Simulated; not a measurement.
# Rb2PbCl6, PBE with spin-orbit coupling: a self-consistent calculation at fixed positions

Program: an electronic-structure code (development build), plane waves with its own PAW datasets. The cell is a known structure type with other elements put in, at an estimated volume. It was generated, and needn't be a real material.

## Input

Lengths are in Å, energies in eV and positions fractional. Keys for the starting density, mixing and convergence are left out.

```yaml
crystal:
  lattice:
    - [0.0, 5.117768, 5.117768]
    - [5.117768, 0.0, 5.117768]
    - [5.117768, 5.117768, 0.0]
  atoms:
    - { symbol: Rb, position: [0.25, 0.25, 0.25] }
    - { symbol: Rb, position: [0.75, 0.75, 0.75] }
    - { symbol: Pb, position: [0.0, 0.0, 0.0] }
    - { symbol: Cl, position: [0.76, 0.24, 0.24] }
    - { symbol: Cl, position: [0.24, 0.76, 0.24] }
    - { symbol: Cl, position: [0.24, 0.76, 0.76] }
    - { symbol: Cl, position: [0.76, 0.24, 0.76] }
    - { symbol: Cl, position: [0.24, 0.24, 0.76] }
    - { symbol: Cl, position: [0.76, 0.76, 0.24] }
kpoints:
  mp_grid: { grid: [3, 3, 3], shift: [0.0, 0.0, 0.0] }
magnetization:
  noncollinear: true
  spin_orbit: true
scf:
  occupations: { method: fermi_dirac }
hamiltonian:
  pseudopotentials: { kind: paw_fr }
  xc: pbe
basis:
  ecutwfc: 420
```

## Result

- Free energy: -24969.0787 eV per cell, -2774.3421 eV per atom (its zero depends on the PAW datasets)
- Energy extrapolated to zero smearing: -24969.0786 eV per cell
- Valence electrons: 74
- k-points at the start of the run: 4
- Spin: spinor wavefunctions, with every site's spin moment under 0.01 μB

Electrons near each atom are the smooth valence density's integral over a sphere (radii in Å: Rb 1.40, Pb 1.40, Cl 1.28). The spheres may overlap, only waves up to 11 Å⁻¹ are summed, and the values aren't ionic charges.

| Atom | Electrons |
|---|---|
| Rb 1 | 7.43 |
| Rb 2 | 7.43 |
| Pb 3 | 12.18 |
| Cl 4 | 6.23 |
| Cl 5 | 6.23 |
| Cl 6 | 6.23 |
| Cl 7 | 6.23 |
| Cl 8 | 6.23 |
| Cl 9 | 6.23 |

Long-wave Fourier components of the smooth valence density, as its integral over the cell times exp(-iG·r), in electrons:

| h k l | d, Å | Re | Im |
|---|---|---|---|
| 0 0 1 | 5.910 | 13.6 | 0.00 |
| 0 1 0 | 5.910 | 13.6 | 0.00 |
| 1 0 0 | 5.910 | 13.6 | 0.00 |
| 1 1 1 | 5.910 | 13.6 | 0.00 |
| 0 1 1 | 5.118 | 8.90 | 0.00 |
| 1 0 1 | 5.118 | 8.90 | 0.00 |
| 1 1 0 | 5.118 | 8.90 | 0.00 |
| 0 1 -1 | 3.619 | 10.2 | 0.00 |
| 1 0 -1 | 3.619 | 10.2 | 0.00 |
| 1 1 2 | 3.619 | 10.2 | 0.00 |
| 1 2 1 | 3.619 | 10.2 | 0.00 |
| 1 -1 0 | 3.619 | 10.2 | 0.00 |
| 2 1 1 | 3.619 | 10.2 | 0.00 |
| 0 1 2 | 3.086 | 7.15 | 0.00 |

This state isn't known to be the ground state.
